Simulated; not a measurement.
# Sr2C2F8, r2SCAN: a self-consistent calculation at fixed positions

Program: an electronic-structure code (development build), plane waves with its own PAW datasets. The cell is a known structure type with other elements put in, then strained and with its atoms displaced. It was generated, and needn't be a real material.

## Input

Lengths are in Å, energies in eV and positions fractional. Keys for the starting density, mixing and convergence are left out.

```yaml
crystal:
  lattice:
    - [3.682373, 0.025222, -0.04855]
    - [1.794778, -6.900205, -0.169439]
    - [0.069526, -0.112981, -5.391114]
  atoms:
    - { symbol: Sr, position: [0.38468, 0.295006, 0.008604] }
    - { symbol: Sr, position: [0.695983, 0.657223, 0.474407] }
    - { symbol: C, position: [0.937143, 0.1689, 0.39417] }
    - { symbol: C, position: [0.140169, 0.835127, 0.872794] }
    - { symbol: F, position: [0.849484, 0.326536, 0.6962] }
    - { symbol: F, position: [0.130299, 0.695421, 0.179112] }
    - { symbol: F, position: [0.034375, 0.954407, 0.549997] }
    - { symbol: F, position: [0.999494, 0.079876, 0.054007] }
    - { symbol: F, position: [0.816674, 0.400331, 0.209739] }
    - { symbol: F, position: [0.210368, 0.621933, 0.694226] }
    - { symbol: F, position: [0.448462, 0.146799, 0.383177] }
    - { symbol: F, position: [0.536506, 0.841246, 0.906872] }
kpoints:
  mp_grid: { grid: [5, 3, 4], shift: [0.0, 0.5, 0.5] }
magnetization:
  spin_polarized: false
scf:
  occupations: { method: methfessel_paxton, width: 0.0732 }
  lower_state_search: "off"
hamiltonian:
  pseudopotentials: { kind: paw }
  xc: r2scan
basis:
  ecutwfc: 500
```

## Result

- Free energy: -14089.0965 eV per cell, -1174.0914 eV per atom (its zero depends on the PAW datasets)
- Energy extrapolated to zero smearing: -14089.0965 eV per cell
- Valence electrons: 84
- k-points at the start of the run: 30
- Spin: not polarised

Electrons near each atom are the smooth valence density's integral over a sphere (radii in Å: Sr 1.40, C 1.06, F 0.96). The spheres may overlap, only waves up to 11 Å⁻¹ are summed, and the values aren't ionic charges.

| Atom | Electrons |
|---|---|
| Sr 1 | 8.25 |
| Sr 2 | 8.24 |
| C 3 | 3.18 |
| C 4 | 3.43 |
| F 5 | 6.73 |
| F 6 | 6.74 |
| F 7 | 6.73 |
| F 8 | 6.74 |
| F 9 | 6.82 |
| F 10 | 6.81 |
| F 11 | 6.73 |
| F 12 | 6.76 |

Long-wave Fourier components of the smooth valence density, as its integral over the cell times exp(-iG·r), in electrons:

| h k l | d, Å | Re | Im |
|---|---|---|---|
| 0 1 0 | 6.908 | 0.88 | -1.13 |
| 0 0 1 | 5.386 | 0.44 | -2.20 |
| 0 1 1 | 4.337 | -5.91 | -2.58 |
| 0 1 -1 | 4.163 | 8.77 | -2.51 |
| 1 0 0 | 3.570 | 9.65 | -0.80 |
| 1 1 0 | 3.544 | 9.95 | -4.21 |
| 0 2 0 | 3.454 | -10.9 | -3.25 |
| 1 1 1 | 3.011 | 1.08 | 5.18 |
| 1 0 1 | 2.996 | 0.38 | -6.28 |
| 0 2 1 | 2.965 | -13.4 | 10.3 |
| 1 0 -1 | 2.955 | -4.64 | -5.01 |
| 1 1 -1 | 2.913 | -1.04 | -1.89 |
| 1 -1 0 | 2.896 | -5.79 | -4.77 |
| 1 2 0 | 2.855 | -2.22 | 0.80 |

This state isn't known to be the ground state.
